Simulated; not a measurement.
# Rb3Au3Te2Pt, a composed functional: a self-consistent calculation at fixed positions

Program: an electronic-structure code (development build), plane waves with its own PAW datasets. The cell is a crystal's, with a point defect. It was generated, and needn't be a real material.

## Input

Lengths are in Å, energies in eV and positions fractional. Keys for the starting density, mixing and convergence are left out.

```yaml
crystal:
  lattice:
    - [3.381648, 5.880661, -0.014548]
    - [-3.378552, 5.878874, -0.004566]
    - [-3.390785, 1.946642, 7.618277]
  atoms:
    - { symbol: Rb, position: [0.501183, 0.007146, 0.502394] }
    - { symbol: Rb, position: [0.091123, 0.812821, 0.232585] }
    - { symbol: Rb, position: [0.912387, 0.168219, 0.7584] }
    - { symbol: Au, position: [0.511355, 0.495982, 0.99437] }
    - { symbol: Au, position: [0.993872, 0.499759, 0.003073] }
    - { symbol: Au, position: [0.500244, 0.986871, 0.996463] }
    - { symbol: Te, position: [0.243882, 0.509918, 0.744741] }
    - { symbol: Te, position: [0.76748, 0.480071, 0.269352] }
    - { symbol: Pt, position: [0.489615, 0.606795, 0.510296] }
kpoints:
  mp_grid: { grid: [3, 4, 3], shift: [0.5, 0.0, 0.5] }
magnetization:
  spin_polarized: false
scf:
  occupations: { method: gaussian, width: 0.0597 }
  lower_state_search: "off"
hamiltonian:
  pseudopotentials: { kind: paw }
  xc: { exchange: { pbe: 0.11, rpbe: 0.89 }, correlation: pbe }
basis:
  ecutwfc: 420
```

## Result

- Free energy: -75818.5446 eV per cell, -8424.2827 eV per atom (its zero depends on the PAW datasets)
- Energy extrapolated to zero smearing: -75818.5420 eV per cell
- Valence electrons: 134
- k-points at the start of the run: 19
- Spin: not polarised

Electrons near each atom are the smooth valence density's integral over a sphere (radii in Å: Rb 1.40, Au 1.40, Te 1.40, Pt 1.40). The spheres may overlap, only waves up to 11 Å⁻¹ are summed, and the values aren't ionic charges.

| Atom | Electrons |
|---|---|
| Rb 1 | 7.53 |
| Rb 2 | 7.51 |
| Rb 3 | 7.52 |
| Au 4 | 17.72 |
| Au 5 | 17.79 |
| Au 6 | 17.71 |
| Te 7 | 14.10 |
| Te 8 | 14.07 |
| Pt 9 | 17.05 |

Long-wave Fourier components of the smooth valence density, as its integral over the cell times exp(-iG·r), in electrons:

| h k l | d, Å | Re | Im |
|---|---|---|---|
| 0 0 1 | 7.616 | 27.4 | 1.99 |
| 1 1 0 | 5.699 | 1.82 | -10.9 |
| 0 1 1 | 5.677 | 0.56 | -8.02 |
| 1 0 0 | 5.673 | -25.4 | 0.66 |
| 1 0 -1 | 5.224 | -12.3 | 4.52 |
| 1 1 1 | 5.221 | -39.8 | 8.79 |
| 0 1 0 | 5.212 | -41.8 | 9.63 |
| 1 1 -1 | 4.104 | -2.69 | 4.87 |
| 0 1 2 | 4.092 | 1.50 | 8.74 |
| 1 0 1 | 4.083 | 22.7 | -1.58 |
| 0 0 2 | 3.808 | 27.6 | 0.59 |
| 1 0 -2 | 3.611 | -37.0 | 1.55 |
| 1 1 2 | 3.603 | -13.6 | -10.5 |
| 0 1 -1 | 3.602 | -13.1 | -6.40 |

This state isn't known to be the ground state.
